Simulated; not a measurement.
# Ca2C2N4, PBE: a self-consistent calculation at fixed positions

Program: an electronic-structure code (development build), plane waves with its own PAW datasets. The cell is a slab in vacuum. It was generated, and needn't be a real material.

## Input

Lengths are in Å, energies in eV and positions fractional. Keys for the starting density, mixing and convergence are left out.

```yaml
crystal:
  lattice:
    - [5.096605, 0.0, 0.0]
    - [1.319361, -3.60876, 0.0]
    - [0.0, 0.0, 22.05846281]
  atoms:
    - { symbol: Ca, position: [0.972012, 0.921674, 0.38533964] }
    - { symbol: Ca, position: [0.811851, 0.522948, 0.52402403] }
    - { symbol: C, position: [0.389323, 0.235419, 0.45438141] }
    - { symbol: C, position: [0.234354, 0.819996, 0.59706865] }
    - { symbol: "N", position: [0.023846, 0.402852, 0.43711924] }
    - { symbol: "N", position: [0.856009, 0.012179, 0.5777196] }
    - { symbol: "N", position: [0.762967, 0.038094, 0.47348291] }
    - { symbol: "N", position: [0.594967, 0.646975, 0.61466037] }
kpoints:
  mp_grid: { grid: [4, 5, 1], shift: [0.0, 0.0, 0.0] }
magnetization:
  spin_polarized: false
scf:
  occupations: { method: fermi_dirac }
  lower_state_search: "off"
hamiltonian:
  pseudopotentials: { kind: paw }
  xc: pbe
efield:
  axis: 3
  dipole_correction: true
  amplitude: -0.259
basis:
  ecutwfc: 420
```

## Result

- Free energy: -5655.6542 eV per cell, -706.9568 eV per atom (its zero depends on the PAW datasets)
- Energy extrapolated to zero smearing: -5655.5615 eV per cell
- Valence electrons: 48
- k-points at the start of the run: 11
- Spin: not polarised

Electrons near each atom are the smooth valence density's integral over a sphere (radii in Å: Ca 1.40, C 1.06, N 1.02). The spheres may overlap, only waves up to 11 Å⁻¹ are summed, and the values aren't ionic charges.

| Atom | Electrons |
|---|---|
| Ca 1 | 8.70 |
| Ca 2 | 9.01 |
| C 3 | 3.21 |
| C 4 | 3.14 |
| N 5 | 4.66 |
| N 6 | 4.41 |
| N 7 | 4.58 |
| N 8 | 4.32 |

Long-wave Fourier components of the smooth valence density, as its integral over the cell times exp(-iG·r), in electrons:

| h k l | d, Å | Re | Im |
|---|---|---|---|
| 0 0 1 | 22.058 | -41.8 | -0.85 |
| 0 0 2 | 11.029 | 26.2 | 1.14 |
| 0 0 3 | 7.353 | -8.36 | -0.96 |
| 0 0 4 | 5.515 | -4.70 | 0.74 |
| 1 0 0 | 4.787 | 11.9 | 12.8 |
| 1 0 1 | 4.678 | -12.0 | -18.3 |
| 1 0 -1 | 4.678 | -8.57 | -5.56 |
| 0 0 5 | 4.412 | 9.56 | -0.79 |
| 1 0 2 | 4.391 | 9.24 | 18.8 |
| 1 0 -2 | 4.391 | 2.92 | 0.61 |
| 1 0 3 | 4.012 | -5.19 | -14.0 |
| 1 0 -3 | 4.012 | 3.03 | -0.31 |
| 0 0 6 | 3.676 | -7.16 | 1.15 |
| 1 0 4 | 3.615 | 1.67 | 6.05 |

This state isn't known to be the ground state.
